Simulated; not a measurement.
# Mg2Pd3Tb4, PBE: a self-consistent calculation at fixed positions

Program: an electronic-structure code (development build), plane waves with its own PAW datasets. The cell is a crystal's, with a point defect. It was generated, and needn't be a real material.

## Input

Lengths are in Å, energies in eV and positions fractional. Keys for the starting density, mixing and convergence are left out.

```yaml
crystal:
  lattice:
    - [7.512962, -0.17945, -0.003202]
    - [-0.17945, 7.864448, 0.007451]
    - [-0.001598, 0.003718, 3.758127]
  atoms:
    - { symbol: Mg, position: [0.996301, 0.986461, 0.006697] }
    - { symbol: Mg, position: [0.480505, 0.488995, 0.998616] }
    - { symbol: Pd, position: [0.355064, 0.890628, 0.992937] }
    - { symbol: Pd, position: [0.644196, 0.142532, 0.989579] }
    - { symbol: Pd, position: [0.860169, 0.653827, 0.976563] }
    - { symbol: Tb, position: [0.176557, 0.662764, 0.49864] }
    - { symbol: Tb, position: [0.323084, 0.171305, 0.516769] }
    - { symbol: Tb, position: [0.833639, 0.30655, 0.475763] }
    - { symbol: Tb, position: [0.66737, 0.837326, 0.53451] }
kpoints:
  mp_grid: { grid: [3, 3, 5], shift: [0.0, 0.5, 0.0] }
magnetization:
  spin_polarized: false
scf:
  occupations: { method: fermi_dirac }
  lower_state_search: "off"
hamiltonian:
  pseudopotentials: { kind: paw }
  xc: pbe
basis:
  ecutwfc: 420
```

## Result

- Free energy: -64525.7536 eV per cell, -7169.5282 eV per atom (its zero depends on the PAW datasets)
- Energy extrapolated to zero smearing: -64524.0349 eV per cell
- Valence electrons: 150
- k-points at the start of the run: 23
- Spin: not polarised

Electrons near each atom are the smooth valence density's integral over a sphere (radii in Å: Mg 1.40, Pd 1.40, Tb 1.40). The spheres may overlap, only waves up to 11 Å⁻¹ are summed, and the values aren't ionic charges.

| Atom | Electrons |
|---|---|
| Mg 1 | 8.99 |
| Mg 2 | 8.89 |
| Pd 3 | 17.36 |
| Pd 4 | 17.43 |
| Pd 5 | 17.31 |
| Tb 6 | 16.86 |
| Tb 7 | 16.87 |
| Tb 8 | 16.93 |
| Tb 9 | 16.92 |

Long-wave Fourier components of the smooth valence density, as its integral over the cell times exp(-iG·r), in electrons:

| h k l | d, Å | Re | Im |
|---|---|---|---|
| 0 1 0 | 7.858 | 16.2 | 9.64 |
| 1 0 0 | 7.507 | -9.71 | 10.9 |
| 1 -1 0 | 5.559 | -24.1 | -13.5 |
| 1 1 0 | 5.306 | -7.40 | 4.69 |
| 0 2 0 | 3.929 | -20.4 | -13.0 |
| 0 0 1 | 3.758 | 2.78 | 5.42 |
| 2 0 0 | 3.753 | -23.7 | 15.6 |
| 1 -2 0 | 3.550 | 3.57 | -1.19 |
| 2 -1 0 | 3.450 | -13.2 | -5.52 |
| 1 2 0 | 3.416 | -11.8 | -19.6 |
| 0 1 1 | 3.393 | 4.99 | 12.4 |
| 0 1 -1 | 3.388 | 13.2 | 7.76 |
| 1 0 -1 | 3.362 | -6.35 | 12.9 |
| 1 0 1 | 3.360 | -8.84 | 6.88 |

This state isn't known to be the ground state.
